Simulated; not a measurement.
# Cu2, a composed functional: a self-consistent calculation at fixed positions

Program: an electronic-structure code (development build), plane waves with its own PAW datasets. The cell is a known structure type with other elements put in, then strained and with its atoms displaced. It was generated, and needn't be a real material.

## Input

Lengths are in Å, energies in eV and positions fractional. Keys for the starting density, mixing and convergence are left out.

```yaml
crystal:
  lattice:
    - [1.692866, 3.038, -0.046143]
    - [-1.628482, 3.000828, -0.006739]
    - [-0.102822, -0.07967, 8.477853]
  atoms:
    - { symbol: Cu, position: [0.325492, 0.324658, 0.265743] }
    - { symbol: Cu, position: [0.648947, 0.65159, 0.756165] }
kpoints:
  mp_grid: { grid: [6, 6, 2], shift: [0.0, 0.5, 0.5] }
magnetization:
  spin_polarized: false
scf:
  occupations: { method: fermi_dirac, width: 0.0253 }
  lower_state_search: "off"
hamiltonian:
  pseudopotentials: { kind: paw }
  xc: { exchange: rpbe, correlation: lyp }
basis:
  ecutwfc: 420
```

## Result

- Free energy: -13258.6272 eV per cell, -6629.3136 eV per atom (its zero depends on the PAW datasets)
- Energy extrapolated to zero smearing: -13258.6270 eV per cell
- Valence electrons: 38
- k-points at the start of the run: 36
- Spin: not polarised

Electrons near each atom are the smooth valence density's integral over a sphere (radii in Å: Cu 1.40). The spheres may overlap, only waves up to 11 Å⁻¹ are summed, and the values aren't ionic charges.

| Atom | Electrons |
|---|---|
| Cu 1 | 17.85 |
| Cu 2 | 17.85 |

Long-wave Fourier components of the smooth valence density, as its integral over the cell times exp(-iG·r), in electrons:

| h k l | d, Å | Re | Im |
|---|---|---|---|
| 0 0 1 | 8.475 | -1.10 | 0.08 |
| 0 0 2 | 4.237 | -32.5 | 4.50 |
| 1 1 0 | 3.018 | -13.1 | -2.05 |
| 1 0 0 | 2.936 | -15.1 | -1.22 |
| 0 1 0 | 2.883 | -14.7 | -1.10 |
| 1 1 -1 | 2.860 | -24.3 | -5.54 |
| 1 1 1 | 2.828 | 25.5 | 2.20 |
| 0 0 3 | 2.825 | 2.51 | -0.53 |
| 1 0 -1 | 2.800 | 24.1 | 3.63 |
| 1 0 1 | 2.749 | -23.3 | -0.27 |
| 0 1 1 | 2.740 | -23.4 | -0.14 |
| 0 1 -1 | 2.719 | 24.0 | 3.46 |
| 1 1 -2 | 2.479 | 12.9 | 3.88 |
| 1 0 -2 | 2.447 | 12.2 | 2.70 |

This state isn't known to be the ground state.
